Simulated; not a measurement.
# MnAuTl, a composed functional: a self-consistent calculation at fixed positions

Program: an electronic-structure code (development build), plane waves with its own PAW datasets. The cell is a known structure type with other elements put in, then strained and with its atoms displaced. It was generated, and needn't be a real material.

## Input

Lengths are in Å, energies in eV and positions fractional. Keys for the starting density, mixing and convergence are left out.

```yaml
crystal:
  lattice:
    - [0.011348, 3.058082, 3.137443]
    - [3.233017, -0.067692, 3.216483]
    - [3.261085, 3.165191, -0.09576]
  atoms:
    - { symbol: Mn, position: [0.490292, 0.495408, 0.491296] }
    - { symbol: Au, position: [0.248235, 0.231321, 0.241989] }
    - { symbol: Tl, position: [0.011284, 0.997779, 0.996678] }
kpoints:
  mp_grid: { grid: [5, 5, 5], shift: [0.0, 0.0, 0.0] }
magnetization:
  spin_polarized: false
scf:
  occupations: { method: fermi_dirac }
  lower_state_search: "off"
hamiltonian:
  pseudopotentials: { kind: paw }
  xc: { exchange: r2scan, correlation: pbe }
basis:
  ecutwfc: 500
```

## Result

- Free energy: -28518.3199 eV per cell, -9506.1066 eV per atom (its zero depends on the PAW datasets)
- Energy extrapolated to zero smearing: -28518.2411 eV per cell
- Valence electrons: 47
- k-points at the start of the run: 63
- Spin: not polarised

Electrons near each atom are the smooth valence density's integral over a sphere (radii in Å: Mn 1.40, Au 1.40, Tl 1.40). The spheres may overlap, only waves up to 11 Å⁻¹ are summed, and the values aren't ionic charges.

| Atom | Electrons |
|---|---|
| Mn 1 | 14.02 |
| Au 2 | 18.00 |
| Tl 3 | 11.38 |

Long-wave Fourier components of the smooth valence density, as its integral over the cell times exp(-iG·r), in electrons:

| h k l | d, Å | Re | Im |
|---|---|---|---|
| 0 0 1 | 3.788 | -2.44 | -14.3 |
| 0 1 0 | 3.744 | -1.55 | -13.9 |
| 1 1 1 | 3.638 | -5.52 | 11.4 |
| 1 0 0 | 3.620 | -3.07 | -14.8 |
| 0 1 1 | 3.241 | 5.93 | -0.93 |
| 1 1 0 | 3.221 | 5.82 | -1.03 |
| 1 0 1 | 3.142 | 5.64 | 0.13 |
| 0 1 -1 | 2.313 | 22.3 | 0.33 |
| 1 0 -1 | 2.290 | 22.0 | -0.72 |
| 1 2 1 | 2.279 | 21.4 | 3.88 |
| 1 1 2 | 2.270 | 21.4 | 3.55 |
| 1 -1 0 | 2.242 | 21.4 | -1.02 |
| 2 1 1 | 2.190 | 20.5 | 2.73 |
| 1 1 -1 | 1.974 | -3.17 | -7.34 |

This state isn't known to be the ground state.
